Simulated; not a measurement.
# CH4, a composed functional: a self-consistent calculation at fixed positions

Program: an electronic-structure code (development build), plane waves with its own PAW datasets. The system is an isolated atom, molecule or cluster in a periodic box.

## Input

Lengths are in Å, energies in eV and positions fractional. Keys for the starting density, mixing and convergence are left out.

```yaml
crystal:
  lattice:
    - [11.634281, 0.0, 0.0]
    - [0.0, 11.459808, 0.0]
    - [0.0, 0.0, 11.482755]
  atoms:
    - { symbol: C, position: [0.498435646, 0.519682675, 0.526962589] }
    - { symbol: H, position: [0.482715838, 0.513246689, 0.431459465] }
    - { symbol: H, position: [0.574159902, 0.567676595, 0.541614583] }
    - { symbol: H, position: [0.501196539, 0.432323405, 0.55702728] }
    - { symbol: H, position: [0.425840098, 0.563248089, 0.568540535] }
kpoints:
  mp_grid: { grid: [1, 1, 1], shift: [0, 0, 0] }
magnetization:
  spin_polarized: false
scf:
  occupations: { method: gaussian, width: 0.084 }
hamiltonian:
  pseudopotentials: { kind: paw }
  xc: { exchange: pbesol, correlation: pbesol, exx: { coeff: 0.121 } }
basis:
  ecutwfc: 420
```

## Result

- Free energy: -311.2520 eV per cell, -62.2504 eV per atom (its zero depends on the PAW datasets)
- Valence electrons: 8
- k-points at the start of the run: 1
- Spin: not polarised

Electrons near each atom are the smooth valence density's integral over a sphere (radii in Å: C 1.06, H 0.66). The spheres may overlap, only waves up to 11 Å⁻¹ are summed, and the values aren't ionic charges.

| Atom | Electrons |
|---|---|
| C 1 | 4.65 |
| H 2 | 0.84 |
| H 3 | 0.91 |
| H 4 | 0.91 |
| H 5 | 0.87 |

Long-wave Fourier components of the smooth valence density, as its integral over the cell times exp(-iG·r), in electrons:

| h k l | d, Å | Re | Im |
|---|---|---|---|
| 1 0 0 | 11.634 | -7.54 | -0.13 |
| 0 0 1 | 11.483 | -7.42 | 1.24 |
| 0 1 0 | 11.460 | -7.46 | 0.93 |
| 1 0 1 | 8.173 | 7.02 | -1.04 |
| 1 0 -1 | 8.173 | 6.97 | 1.24 |
| 1 1 0 | 8.164 | 7.06 | -0.70 |
| 1 -1 0 | 8.164 | 7.03 | 0.96 |
| 0 1 1 | 8.111 | 6.77 | -1.99 |
| 0 1 -1 | 8.111 | 7.08 | 0.26 |
| 1 1 1 | 6.654 | -6.44 | 1.72 |
| 1 1 -1 | 6.654 | -6.65 | -0.38 |
| 1 -1 1 | 6.654 | -6.69 | 0.14 |
| 1 -1 -1 | 6.654 | -6.39 | -1.89 |
| 2 0 0 | 5.817 | 6.32 | 0.24 |

This state isn't known to be the ground state.
